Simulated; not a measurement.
# Sb2Ca4, PBEsol: a self-consistent calculation at fixed positions

Program: an electronic-structure code (development build), plane waves with its own PAW datasets. The cell is disordered. It was generated, and needn't be a real material.

## Input

Lengths are in Å, energies in eV and positions fractional. Keys for the starting density, mixing and convergence are left out.

```yaml
crystal:
  lattice:
    - [6.10139, 0.933276, 0.688121]
    - [-0.497595, 6.554685, -0.94263]
    - [-0.514936, -0.589877, 4.832944]
  atoms:
    - { symbol: Sb, position: [0.885733, 0.833551, 0.642125] }
    - { symbol: Ca, position: [0.958736, 0.230266, 0.120792] }
    - { symbol: Ca, position: [0.536269, 0.583295, 0.255712] }
    - { symbol: Ca, position: [0.544321, 0.107615, 0.42652] }
    - { symbol: Ca, position: [0.189085, 0.47447, 0.716616] }
    - { symbol: Sb, position: [0.33494, 0.917189, 0.857314] }
kpoints:
  mp_grid: { grid: [3, 3, 4], shift: [0.5, 0.0, 0.5] }
magnetization:
  spin_polarized: false
scf:
  occupations: { method: fermi_dirac }
  lower_state_search: "off"
hamiltonian:
  pseudopotentials: { kind: paw }
  xc: pbesol
basis:
  ecutwfc: 420
```

## Result

- Free energy: -19991.7427 eV per cell, -3331.9571 eV per atom (its zero depends on the PAW datasets)
- Energy extrapolated to zero smearing: -19991.6538 eV per cell
- Valence electrons: 70
- k-points at the start of the run: 18
- Spin: not polarised

Electrons near each atom are the smooth valence density's integral over a sphere (radii in Å: Sb 1.40, Ca 1.40). The spheres may overlap, only waves up to 11 Å⁻¹ are summed, and the values aren't ionic charges.

| Atom | Electrons |
|---|---|
| Sb 1 | 13.13 |
| Ca 2 | 8.47 |
| Ca 3 | 8.43 |
| Ca 4 | 8.53 |
| Ca 5 | 8.52 |
| Sb 6 | 13.19 |

Long-wave Fourier components of the smooth valence density, as its integral over the cell times exp(-iG·r), in electrons:

| h k l | d, Å | Re | Im |
|---|---|---|---|
| 0 1 0 | 6.417 | 9.99 | 7.15 |
| 1 0 0 | 6.200 | -1.81 | -4.07 |
| 0 0 1 | 4.739 | -3.21 | 9.91 |
| 1 1 0 | 4.593 | -2.33 | 0.36 |
| 0 1 -1 | 4.372 | 14.4 | -12.1 |
| 1 -1 0 | 4.335 | -1.42 | 3.98 |
| 1 0 1 | 3.770 | 12.7 | -0.01 |
| 1 0 -1 | 3.760 | -9.21 | -18.4 |
| 1 1 -1 | 3.637 | 18.0 | -13.2 |
| 1 -1 1 | 3.513 | -1.32 | 0.54 |
| 0 1 1 | 3.424 | -12.3 | 4.04 |
| 0 2 0 | 3.209 | 4.20 | 5.74 |
| 2 0 0 | 3.100 | 7.55 | 10.5 |
| 1 1 1 | 3.040 | -3.91 | -28.2 |

This state isn't known to be the ground state.
